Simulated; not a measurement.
# Rb2U2Ag2Se6, PBE: a self-consistent calculation at fixed positions

Program: an electronic-structure code (development build), plane waves with its own PAW datasets. The cell matches entry 4305441 of the Crystallography Open Database, at 1.030 times its volume per atom.

## Input

Lengths are in Å, energies in eV and positions fractional. Keys for the starting density, mixing and convergence are left out.

```yaml
crystal:
  lattice:
    - [4.248053, 0.0, 0.0]
    - [2.124026, -7.533981, 0.0]
    - [0.0, 0.0, -10.922121]
  atoms:
    - { symbol: Rb, position: [0.74604, 0.50792, 0.75] }
    - { symbol: Rb, position: [0.25396, 0.49208, 0.25] }
    - { symbol: U, position: [0.0, 0.0, 0.0] }
    - { symbol: U, position: [0.0, 0.0, 0.5] }
    - { symbol: Ag, position: [0.45827, 0.08346, 0.75] }
    - { symbol: Ag, position: [0.54173, 0.91654, 0.25] }
    - { symbol: Se, position: [0.06557, 0.86886, 0.75] }
    - { symbol: Se, position: [0.93443, 0.13114, 0.25] }
    - { symbol: Se, position: [0.37264, 0.25472, 0.95863] }
    - { symbol: Se, position: [0.62736, 0.74528, 0.45863] }
    - { symbol: Se, position: [0.62736, 0.74528, 0.04137] }
    - { symbol: Se, position: [0.37264, 0.25472, 0.54137] }
kpoints:
  mp_grid: { grid: [5, 3, 2], shift: [0.0, 0.0, 0.0] }
magnetization:
  spin_polarized: false
scf:
  occupations: { method: fermi_dirac }
  lower_state_search: "off"
hamiltonian:
  pseudopotentials: { kind: paw }
  xc: pbe
basis:
  ecutwfc: 420
```

## Result

- Free energy: -82722.9914 eV per cell, -6893.5826 eV per atom (its zero depends on the PAW datasets)
- Energy extrapolated to zero smearing: -82722.5508 eV per cell
- Valence electrons: 180
- k-points at the start of the run: 16
- Spin: not polarised

Electrons near each atom are the smooth valence density's integral over a sphere (radii in Å: Rb 1.40, U 1.40, Ag 1.40, Se 1.40). The spheres may overlap, only waves up to 11 Å⁻¹ are summed, and the values aren't ionic charges.

| Atom | Electrons |
|---|---|
| Rb 1 | 7.45 |
| Rb 2 | 7.45 |
| U 3 | 10.81 |
| U 4 | 10.81 |
| Ag 5 | 18.13 |
| Ag 6 | 18.13 |
| Se 7 | 15.12 |
| Se 8 | 15.12 |
| Se 9 | 15.06 |
| Se 10 | 15.06 |
| Se 11 | 15.06 |
| Se 12 | 15.06 |

Long-wave Fourier components of the smooth valence density, as the integral over the cell of the density times exp(-iG·r), in electrons:

| h k l | d, Å | Re | Im |
|---|---|---|---|
| 0 1 0 | 7.534 | 57.3 | 0.00 |
| 0 1 1 | 6.202 | 10.0 | 0.00 |
| 0 1 -1 | 6.202 | -10.0 | 0.00 |
| 0 0 2 | 5.461 | -5.54 | 0.00 |
| 0 1 2 | 4.422 | -16.8 | 0.00 |
| 0 1 -2 | 4.422 | -16.8 | 0.00 |
| 1 0 0 | 4.089 | -25.5 | 0.00 |
| 1 1 0 | 4.089 | -25.5 | 0.00 |
| 1 0 1 | 3.829 | 16.0 | 0.00 |
| 1 0 -1 | 3.829 | -16.0 | 0.00 |
| 1 1 1 | 3.829 | -16.0 | 0.00 |
| 1 1 -1 | 3.829 | 16.0 | 0.00 |
| 0 2 0 | 3.767 | -11.6 | 0.00 |
| 0 2 1 | 3.561 | 0.54 | 0.00 |

This state isn't known to be the ground state.
